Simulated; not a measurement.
# Fe2Yb4S8, a composed functional: a self-consistent calculation at fixed positions

Program: an electronic-structure code (development build), plane waves with its own PAW datasets. The cell matches entry 1536478 of the Crystallography Open Database, at 0.995 times its volume per atom.

## Input

Lengths are in Å, energies in eV and positions fractional. Keys for the starting density, mixing and convergence are left out.

```yaml
crystal:
  lattice:
    - [0.0, 5.410455, 5.410455]
    - [5.410455, 0.0, 5.410455]
    - [5.410455, 5.410455, 0.0]
  atoms:
    - { symbol: Fe, position: [0.0, 0.0, 0.0] }
    - { symbol: Fe, position: [0.25, 0.25, 0.25] }
    - { symbol: Yb, position: [0.625, 0.625, 0.625] }
    - { symbol: Yb, position: [0.125, 0.625, 0.625] }
    - { symbol: Yb, position: [0.625, 0.625, 0.125] }
    - { symbol: Yb, position: [0.625, 0.125, 0.625] }
    - { symbol: S, position: [0.377, 0.377, 0.377] }
    - { symbol: S, position: [0.381, 0.873, 0.873] }
    - { symbol: S, position: [0.377, 0.377, 0.869] }
    - { symbol: S, position: [0.873, 0.381, 0.873] }
    - { symbol: S, position: [0.869, 0.377, 0.377] }
    - { symbol: S, position: [0.873, 0.873, 0.873] }
    - { symbol: S, position: [0.377, 0.869, 0.377] }
    - { symbol: S, position: [0.873, 0.873, 0.381] }
kpoints:
  mp_grid: { grid: [3, 3, 3], shift: [0.0, 0.0, 0.0] }
magnetization:
  spin_polarized: false
scf:
  occupations: { method: fermi_dirac, width: 0.0253 }
  lower_state_search: "off"
hamiltonian:
  pseudopotentials: { kind: paw }
  xc: { exchange: rpbe, correlation: pbe }
basis:
  ecutwfc: 420
```

## Result

- Free energy: -71457.5850 eV per cell, -5104.1132 eV per atom (its zero depends on the PAW datasets)
- Energy extrapolated to zero smearing: -71457.5509 eV per cell
- Valence electrons: 176
- k-points at the start of the run: 4
- Spin: not polarised

Electrons near each atom are the smooth valence density's integral over a sphere (radii in Å: Fe 1.40, Yb 1.40, S 1.32). The spheres may overlap, only waves up to 11 Å⁻¹ are summed, and the values aren't ionic charges.

| Atom | Electrons |
|---|---|
| Fe 1 | 15.32 |
| Fe 2 | 15.32 |
| Yb 3 | 22.11 |
| Yb 4 | 22.11 |
| Yb 5 | 22.11 |
| Yb 6 | 22.11 |
| S 7 | 5.41 |
| S 8 | 5.41 |
| S 9 | 5.41 |
| S 10 | 5.41 |
| S 11 | 5.41 |
| S 12 | 5.41 |
| S 13 | 5.41 |
| S 14 | 5.41 |

Long-wave Fourier components of the smooth valence density, as its integral over the cell times exp(-iG·r), in electrons:

| h k l | d, Å | Re | Im |
|---|---|---|---|
| 0 0 1 | 6.247 | -16.3 | 16.3 |
| 0 1 0 | 6.247 | -16.3 | 16.3 |
| 1 0 0 | 6.247 | -16.3 | 16.3 |
| 1 1 1 | 6.247 | -16.3 | -16.3 |
| 0 1 -1 | 3.826 | 25.3 | 0.00 |
| 1 0 -1 | 3.826 | 25.3 | 0.00 |
| 1 1 2 | 3.826 | 25.3 | 0.00 |
| 1 -1 0 | 3.826 | 25.3 | 0.00 |
| 1 2 1 | 3.826 | 25.3 | 0.00 |
| 2 1 1 | 3.826 | 25.3 | 0.00 |
| 0 1 2 | 3.263 | 36.1 | 36.1 |
| 0 2 1 | 3.263 | 36.1 | 36.1 |
| 1 0 2 | 3.263 | 36.1 | 36.1 |
| 1 1 -1 | 3.263 | 36.1 | -36.1 |

This state isn't known to be the ground state.
